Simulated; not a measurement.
# Li2Ca4N8, PBE: a self-consistent calculation at fixed positions

Program: an electronic-structure code (development build), plane waves with its own PAW datasets. The cell is a known structure type with other elements put in, at an estimated volume. It was generated, and needn't be a real material.

## Input

Lengths are in Å, energies in eV and positions fractional. Keys for the starting density, mixing and convergence are left out.

```yaml
crystal:
  lattice:
    - [0.0, 4.608966, 4.608966]
    - [4.608966, 0.0, 4.608966]
    - [4.608966, 4.608966, 0.0]
  atoms:
    - { symbol: Li, position: [0.0, 0.0, 0.0] }
    - { symbol: Li, position: [0.25, 0.25, 0.25] }
    - { symbol: Ca, position: [0.625, 0.625, 0.625] }
    - { symbol: Ca, position: [0.125, 0.625, 0.625] }
    - { symbol: Ca, position: [0.625, 0.625, 0.125] }
    - { symbol: Ca, position: [0.625, 0.125, 0.625] }
    - { symbol: "N", position: [0.39, 0.39, 0.39] }
    - { symbol: "N", position: [0.42, 0.86, 0.86] }
    - { symbol: "N", position: [0.39, 0.39, 0.83] }
    - { symbol: "N", position: [0.86, 0.42, 0.86] }
    - { symbol: "N", position: [0.83, 0.39, 0.39] }
    - { symbol: "N", position: [0.86, 0.86, 0.86] }
    - { symbol: "N", position: [0.39, 0.83, 0.39] }
    - { symbol: "N", position: [0.86, 0.86, 0.42] }
kpoints:
  mp_grid: { grid: [4, 4, 4], shift: [0.0, 0.0, 0.0] }
magnetization:
  spin_polarized: false
scf:
  occupations: { method: gaussian, width: 0.0358 }
  lower_state_search: "off"
hamiltonian:
  pseudopotentials: { kind: paw }
  xc: pbe
basis:
  ecutwfc: 420
```

## Result

- Free energy: -10728.7990 eV per cell, -766.3428 eV per atom (its zero depends on the PAW datasets)
- Energy extrapolated to zero smearing: -10728.7888 eV per cell
- Valence electrons: 86
- k-points at the start of the run: 8
- Spin: not polarised

Electrons near each atom are the smooth valence density's integral over a sphere (radii in Å: Li 1.40, Ca 1.40, N 1.02). The spheres may overlap, only waves up to 11 Å⁻¹ are summed, and the values aren't ionic charges.

| Atom | Electrons |
|---|---|
| Li 1 | 2.70 |
| Li 2 | 2.70 |
| Ca 3 | 9.34 |
| Ca 4 | 9.34 |
| Ca 5 | 9.34 |
| Ca 6 | 9.34 |
| N 7 | 4.51 |
| N 8 | 4.51 |
| N 9 | 4.51 |
| N 10 | 4.51 |
| N 11 | 4.51 |
| N 12 | 4.51 |
| N 13 | 4.51 |
| N 14 | 4.51 |

Long-wave Fourier components of the smooth valence density, as its integral over the cell times exp(-iG·r), in electrons:

| h k l | d, Å | Re | Im |
|---|---|---|---|
| 0 0 1 | 5.322 | -12.5 | 12.5 |
| 0 1 0 | 5.322 | -12.5 | 12.5 |
| 1 0 0 | 5.322 | -12.5 | 12.5 |
| 1 1 1 | 5.322 | -12.5 | -12.5 |
| 0 1 -1 | 3.259 | 4.93 | 0.00 |
| 1 0 -1 | 3.259 | 4.93 | 0.00 |
| 1 1 2 | 3.259 | 4.93 | 0.00 |
| 1 2 1 | 3.259 | 4.93 | 0.00 |
| 1 -1 0 | 3.259 | 4.93 | 0.00 |
| 2 1 1 | 3.259 | 4.93 | 0.00 |
| 0 1 2 | 2.779 | 8.41 | 8.41 |
| 0 2 1 | 2.779 | 8.41 | 8.41 |
| 1 0 2 | 2.779 | 8.41 | 8.41 |
| 1 1 -1 | 2.779 | 8.41 | -8.41 |

This state isn't known to be the ground state.
